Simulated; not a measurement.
# K3Cd2Sb4, PBE: a self-consistent calculation at fixed positions

Program: an electronic-structure code (development build), plane waves with its own PAW datasets. The cell is a known structure type with other elements put in, at an estimated volume. It was generated, and needn't be a real material.

## Input

Lengths are in Å, energies in eV and positions fractional. Keys for the starting density, mixing and convergence are left out.

```yaml
crystal:
  lattice:
    - [0.0, 4.832957, 0.0]
    - [8.854266, -2.416479, 0.0]
    - [2.884335, 0.0, -7.062919]
  atoms:
    - { symbol: K, position: [0.14194, 0.28388, 0.40969] }
    - { symbol: K, position: [0.85806, 0.71612, 0.59031] }
    - { symbol: K, position: [0.0, 0.0, 0.0] }
    - { symbol: Cd, position: [0.33167, 0.66334, 0.97174] }
    - { symbol: Cd, position: [0.66833, 0.33666, 0.02826] }
    - { symbol: Sb, position: [0.20771, 0.41542, 0.80346] }
    - { symbol: Sb, position: [0.79229, 0.58458, 0.19654] }
    - { symbol: Sb, position: [0.49775, 0.9955, 0.68486] }
    - { symbol: Sb, position: [0.50225, 0.0045, 0.31514] }
kpoints:
  mp_grid: { grid: [4, 3, 3], shift: [0.5, 0.0, 0.5] }
magnetization:
  spin_polarized: false
scf:
  occupations: { method: fermi_dirac }
  lower_state_search: "off"
hamiltonian:
  pseudopotentials: { kind: paw }
  xc: pbe
basis:
  ecutwfc: 420
```

## Result

- Free energy: -47062.2453 eV per cell, -5229.1384 eV per atom (its zero depends on the PAW datasets)
- Energy extrapolated to zero smearing: -47062.1500 eV per cell
- Valence electrons: 127
- k-points at the start of the run: 18
- Spin: not polarised

Electrons near each atom are the smooth valence density's integral over a sphere (radii in Å: K 1.40, Cd 1.40, Sb 1.40). The spheres may overlap, only waves up to 11 Å⁻¹ are summed, and the values aren't ionic charges.

| Atom | Electrons |
|---|---|
| K 1 | 7.85 |
| K 2 | 7.85 |
| K 3 | 7.87 |
| Cd 4 | 18.73 |
| Cd 5 | 18.73 |
| Sb 6 | 13.09 |
| Sb 7 | 13.09 |
| Sb 8 | 13.08 |
| Sb 9 | 13.08 |

Long-wave Fourier components of the smooth valence density, as its integral over the cell times exp(-iG·r), in electrons:

| h k l | d, Å | Re | Im |
|---|---|---|---|
| 0 1 0 | 8.197 | -11.1 | 0.00 |
| 0 0 1 | 7.063 | 29.0 | 0.00 |
| 0 1 1 | 6.762 | -27.9 | 0.00 |
| 1 0 0 | 4.636 | -18.4 | 0.00 |
| 1 -1 0 | 4.636 | -18.4 | 0.00 |
| 0 1 -1 | 4.565 | -22.3 | 0.00 |
| 0 2 1 | 4.325 | -15.7 | 0.00 |
| 0 2 0 | 4.098 | 12.7 | 0.00 |
| 1 0 1 | 4.081 | 14.9 | 0.00 |
| 1 -1 -1 | 4.081 | 14.9 | 0.00 |
| 0 1 2 | 3.808 | -1.54 | 0.00 |
| 1 0 -1 | 3.698 | -23.8 | 0.00 |
| 1 -1 1 | 3.698 | -23.8 | 0.00 |
| 1 1 0 | 3.620 | -9.47 | 0.00 |

This state isn't known to be the ground state.
